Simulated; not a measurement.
# SbRuTl, HSE06: a self-consistent calculation at fixed positions

Program: an electronic-structure code (development build), plane waves with its own PAW datasets. The cell is a known structure type with other elements put in, then strained and with its atoms displaced. It was generated, and needn't be a real material.

## Input

Lengths are in Å, energies in eV and positions fractional. Keys for the starting density, mixing and convergence are left out.

```yaml
crystal:
  lattice:
    - [-0.032414, 3.216394, 3.298695]
    - [3.479587, -0.147677, 3.413958]
    - [3.344342, 3.196413, -0.012433]
  atoms:
    - { symbol: Sb, position: [0.020115, 0.996609, 0.989972] }
    - { symbol: Ru, position: [0.508319, 0.490142, 0.50538] }
    - { symbol: Tl, position: [0.241879, 0.250993, 0.248427] }
kpoints:
  mp_grid: { grid: [3, 3, 3], shift: [0, 0, 0] }
magnetization:
  spin_polarized: false
scf:
  occupations: { method: fermi_dirac, width: 0.0882 }
hamiltonian:
  pseudopotentials: { kind: paw }
  xc: hse06
basis:
  ecutwfc: 420
```

## Result

The hybrid ran on the mesh above. Its free energy and density were then corrected to a 5×5×5 mesh, by adding the change that a PBE run showed between the two meshes.

- Free energy: -23813.1566 eV per cell, -7937.7189 eV per atom (its zero depends on the PAW datasets)
- Valence electrons: 44
- k-points at the start of the run: 14
- Spin: not polarised

Electrons near each atom are the smooth valence density's integral over a sphere (radii in Å: Sb 1.40, Ru 1.40, Tl 1.40). The spheres may overlap, only waves up to 11 Å⁻¹ are summed, and the values aren't ionic charges.

| Atom | Electrons |
|---|---|
| Sb 1 | 12.99 |
| Ru 2 | 14.86 |
| Tl 3 | 11.45 |

Long-wave Fourier components of the smooth valence density, as its integral over the cell times exp(-iG·r), in electrons:

| h k l | d, Å | Re | Im |
|---|---|---|---|
| 0 1 0 | 4.028 | -1.22 | -9.42 |
| 1 0 0 | 3.848 | -0.79 | -9.31 |
| 0 0 1 | 3.820 | -1.08 | -7.49 |
| 1 1 1 | 3.796 | -1.62 | 8.34 |
| 0 1 1 | 3.424 | 12.7 | 1.11 |
| 1 1 0 | 3.360 | 12.5 | -1.22 |
| 1 0 1 | 3.276 | 12.3 | -1.98 |
| 1 2 1 | 2.433 | 20.3 | 0.42 |
| 1 -1 0 | 2.427 | 20.1 | -1.65 |
| 0 1 -1 | 2.390 | 19.8 | 0.36 |
| 1 0 -1 | 2.364 | 19.5 | -1.24 |
| 1 1 2 | 2.311 | 19.0 | 0.04 |
| 2 1 1 | 2.303 | 18.8 | -1.18 |
| 0 2 1 | 2.107 | -0.09 | 4.23 |

This state isn't known to be the ground state.
